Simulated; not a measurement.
# Mo2Ta2N2, PBE: a self-consistent calculation at fixed positions

Program: an electronic-structure code (development build), plane waves with its own PAW datasets. The cell is strained, with displaced atoms. It was generated, and needn't be a real material.

## Input

Lengths are in Å, energies in eV and positions fractional. Keys for the starting density, mixing and convergence are left out.

```yaml
crystal:
  lattice:
    - [3.234032, -0.048514, -0.060749]
    - [-0.048514, 3.057579, 0.010005]
    - [-0.153796, 0.025328, 7.737754]
  atoms:
    - { symbol: Mo, position: [0.04277, 0.518994, 0.897977] }
    - { symbol: Mo, position: [0.549755, 0.042126, 0.122097] }
    - { symbol: Ta, position: [0.015953, 0.552812, 0.312694] }
    - { symbol: Ta, position: [0.52506, 0.100356, 0.63462] }
    - { symbol: "N", position: [0.060055, 0.512183, 0.621916] }
    - { symbol: "N", position: [0.466765, 0.054689, 0.371395] }
kpoints:
  mp_grid: { grid: [6, 6, 3], shift: [0.0, 0.0, 0.5] }
magnetization:
  spin_polarized: false
scf:
  occupations: { method: fermi_dirac }
  lower_state_search: "off"
hamiltonian:
  pseudopotentials: { kind: paw }
  xc: pbe
basis:
  ecutwfc: 420
```

## Result

- Free energy: -30546.8889 eV per cell, -5091.1481 eV per atom (its zero depends on the PAW datasets)
- Energy extrapolated to zero smearing: -30546.8495 eV per cell
- Valence electrons: 64
- k-points at the start of the run: 56
- Spin: not polarised

Electrons near each atom are the smooth valence density's integral over a sphere (radii in Å: Mo 1.40, Ta 1.40, N 1.02). The spheres may overlap, only waves up to 11 Å⁻¹ are summed, and the values aren't ionic charges.

| Atom | Electrons |
|---|---|
| Mo 1 | 12.71 |
| Mo 2 | 13.27 |
| Ta 3 | 11.65 |
| Ta 4 | 11.64 |
| N 5 | 5.10 |
| N 6 | 5.22 |

Long-wave Fourier components of the smooth valence density, as its integral over the cell times exp(-iG·r), in electrons:

| h k l | d, Å | Re | Im |
|---|---|---|---|
| 0 0 1 | 7.733 | 0.66 | -3.38 |
| 0 0 2 | 3.867 | -3.91 | -2.84 |
| 1 0 0 | 3.231 | -0.05 | -1.31 |
| 0 1 0 | 3.057 | -1.32 | -3.85 |
| 1 0 -1 | 3.023 | 0.61 | -2.09 |
| 1 0 1 | 2.941 | 4.24 | 4.23 |
| 0 1 1 | 2.848 | 0.28 | -2.97 |
| 0 1 -1 | 2.837 | -3.35 | 6.06 |
| 0 0 3 | 2.578 | 6.71 | 6.63 |
| 1 0 -2 | 2.528 | -5.61 | -15.2 |
| 1 0 2 | 2.434 | 2.80 | 13.9 |
| 0 1 2 | 2.405 | -3.95 | -13.5 |
| 0 1 -2 | 2.391 | 6.05 | 12.3 |
| 1 -1 0 | 2.255 | -23.2 | -2.55 |

This state isn't known to be the ground state.
